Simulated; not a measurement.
# SrCd, PBE: a self-consistent calculation at fixed positions

Program: an electronic-structure code (development build), plane waves with its own PAW datasets. The cell is a known structure type with other elements put in, at an estimated volume. It was generated, and needn't be a real material.

## Input

Lengths are in Å, energies in eV and positions fractional. Keys for the starting density, mixing and convergence are left out.

```yaml
crystal:
  lattice:
    - [0.0, 3.054666, 3.054666]
    - [3.054666, 0.0, 3.054666]
    - [3.054666, 3.054666, 0.0]
  atoms:
    - { symbol: Sr, position: [0.0, 0.0, 0.0] }
    - { symbol: Cd, position: [0.5, 0.5, 0.5] }
kpoints:
  mp_grid: { grid: [5, 5, 5], shift: [0.0, 0.0, 0.0] }
magnetization:
  spin_polarized: false
scf:
  occupations: { method: gaussian, width: 0.0807 }
  lower_state_search: "off"
hamiltonian:
  pseudopotentials: { kind: paw }
  xc: pbe
basis:
  ecutwfc: 420
```

## Result

- Free energy: -11798.2611 eV per cell, -5899.1306 eV per atom (its zero depends on the PAW datasets)
- Energy extrapolated to zero smearing: -11798.2560 eV per cell
- Valence electrons: 30
- k-points at the start of the run: 10
- Spin: not polarised

Electrons near each atom are the smooth valence density's integral over a sphere (radii in Å: Sr 1.40, Cd 1.40). The spheres may overlap, only waves up to 11 Å⁻¹ are summed, and the values aren't ionic charges.

| Atom | Electrons |
|---|---|
| Sr 1 | 8.14 |
| Cd 2 | 18.89 |

Long-wave Fourier components of the smooth valence density, as its integral over the cell times exp(-iG·r), in electrons:

| h k l | d, Å | Re | Im |
|---|---|---|---|
| 0 0 1 | 3.527 | -9.35 | 0.00 |
| 0 1 0 | 3.527 | -9.35 | 0.00 |
| 1 0 0 | 3.527 | -9.35 | 0.00 |
| 1 1 1 | 3.527 | -9.35 | 0.00 |
| 0 1 1 | 3.055 | 18.3 | 0.00 |
| 1 0 1 | 3.055 | 18.3 | 0.00 |
| 1 1 0 | 3.055 | 18.3 | 0.00 |
| 0 1 -1 | 2.160 | 12.9 | 0.00 |
| 1 0 -1 | 2.160 | 12.9 | 0.00 |
| 1 1 2 | 2.160 | 12.9 | 0.00 |
| 1 2 1 | 2.160 | 12.9 | 0.00 |
| 1 -1 0 | 2.160 | 12.9 | 0.00 |
| 2 1 1 | 2.160 | 12.9 | 0.00 |
| 0 1 2 | 1.842 | -6.38 | 0.00 |

This state isn't known to be the ground state.
